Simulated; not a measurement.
# Hg4Br4Ag4S4, a composed functional: a self-consistent calculation at fixed positions

Program: an electronic-structure code (development build), plane waves with its own PAW datasets. The cell is strained, with displaced atoms. It was generated, and needn't be a real material.

## Input

Lengths are in Å, energies in eV and positions fractional. Keys for the starting density, mixing and convergence are left out.

```yaml
crystal:
  lattice:
    - [9.505092, -0.021322, -0.005148]
    - [-0.010301, 4.596627, -0.012183]
    - [-0.00503, -0.024638, 9.316158]
  atoms:
    - { symbol: Hg, position: [0.222465, 0.479844, 0.786845] }
    - { symbol: Hg, position: [0.756046, 0.485576, 0.248866] }
    - { symbol: Br, position: [0.256444, 0.9517, 0.008121] }
    - { symbol: Br, position: [0.738504, 0.956279, 0.031265] }
    - { symbol: Br, position: [0.222005, 0.990947, 0.498103] }
    - { symbol: Br, position: [0.783063, 0.97079, 0.51627] }
    - { symbol: Ag, position: [0.047682, 0.028961, 0.209417] }
    - { symbol: Ag, position: [0.423817, 0.061749, 0.189543] }
    - { symbol: Ag, position: [0.590892, 0.084407, 0.807795] }
    - { symbol: Ag, position: [0.940268, 0.965192, 0.799274] }
    - { symbol: S, position: [0.028327, 0.52353, 0.731649] }
    - { symbol: S, position: [0.477591, 0.473046, 0.716368] }
    - { symbol: S, position: [0.507676, 0.459212, 0.243455] }
    - { symbol: S, position: [0.979146, 0.489102, 0.258854] }
    - { symbol: Hg, position: [0.034455, 0.474112, 0.474164] }
    - { symbol: Hg, position: [0.47139, 0.528949, 0.51753] }
kpoints:
  mp_grid: { grid: [2, 4, 2], shift: [0.5, 0.0, 0.5] }
magnetization:
  spin_polarized: false
scf:
  occupations: { method: fermi_dirac }
  lower_state_search: "off"
hamiltonian:
  pseudopotentials: { kind: paw }
  xc: { exchange: { rpw86: 0.76, pbe: 0.24 }, correlation: pbesol }
basis:
  ecutwfc: 420
```

## Result

- Free energy: -101024.4519 eV per cell, -6314.0282 eV per atom (its zero depends on the PAW datasets)
- Energy extrapolated to zero smearing: -101024.4519 eV per cell
- Valence electrons: 208
- k-points at the start of the run: 8
- Spin: not polarised

Electrons near each atom are the smooth valence density's integral over a sphere (radii in Å: Hg 1.40, Br 1.40, Ag 1.40, S 1.32). The spheres may overlap, only waves up to 11 Å⁻¹ are summed, and the values aren't ionic charges.

| Atom | Electrons |
|---|---|
| Hg 1 | 19.06 |
| Hg 2 | 18.85 |
| Br 3 | 6.18 |
| Br 4 | 6.08 |
| Br 5 | 6.09 |
| Br 6 | 6.04 |
| Ag 7 | 18.10 |
| Ag 8 | 18.41 |
| Ag 9 | 18.05 |
| Ag 10 | 18.02 |
| S 11 | 6.27 |
| S 12 | 6.46 |
| S 13 | 5.71 |
| S 14 | 6.16 |
| Hg 15 | 18.91 |
| Hg 16 | 19.10 |

Long-wave Fourier components of the smooth valence density, as its integral over the cell times exp(-iG·r), in electrons:

| h k l | d, Å | Re | Im |
|---|---|---|---|
| 1 0 0 | 9.505 | 8.30 | -5.15 |
| 0 0 1 | 9.316 | -11.7 | -2.78 |
| 1 0 -1 | 6.657 | -14.1 | 6.30 |
| 1 0 1 | 6.650 | 6.55 | 2.07 |
| 2 0 0 | 4.753 | 36.6 | -4.58 |
| 0 0 2 | 4.658 | -46.9 | 3.75 |
| 0 1 0 | 4.596 | -2.20 | -14.1 |
| 2 0 -1 | 4.235 | -32.8 | 2.60 |
| 2 0 1 | 4.232 | -9.67 | -3.02 |
| 1 0 -2 | 4.185 | -0.75 | -21.8 |
| 1 0 2 | 4.181 | -13.7 | 3.45 |
| 1 -1 0 | 4.145 | 3.98 | -0.76 |
| 1 1 0 | 4.131 | 1.16 | 16.1 |
| 0 1 -1 | 4.131 | 50.1 | -3.31 |

This state isn't known to be the ground state.
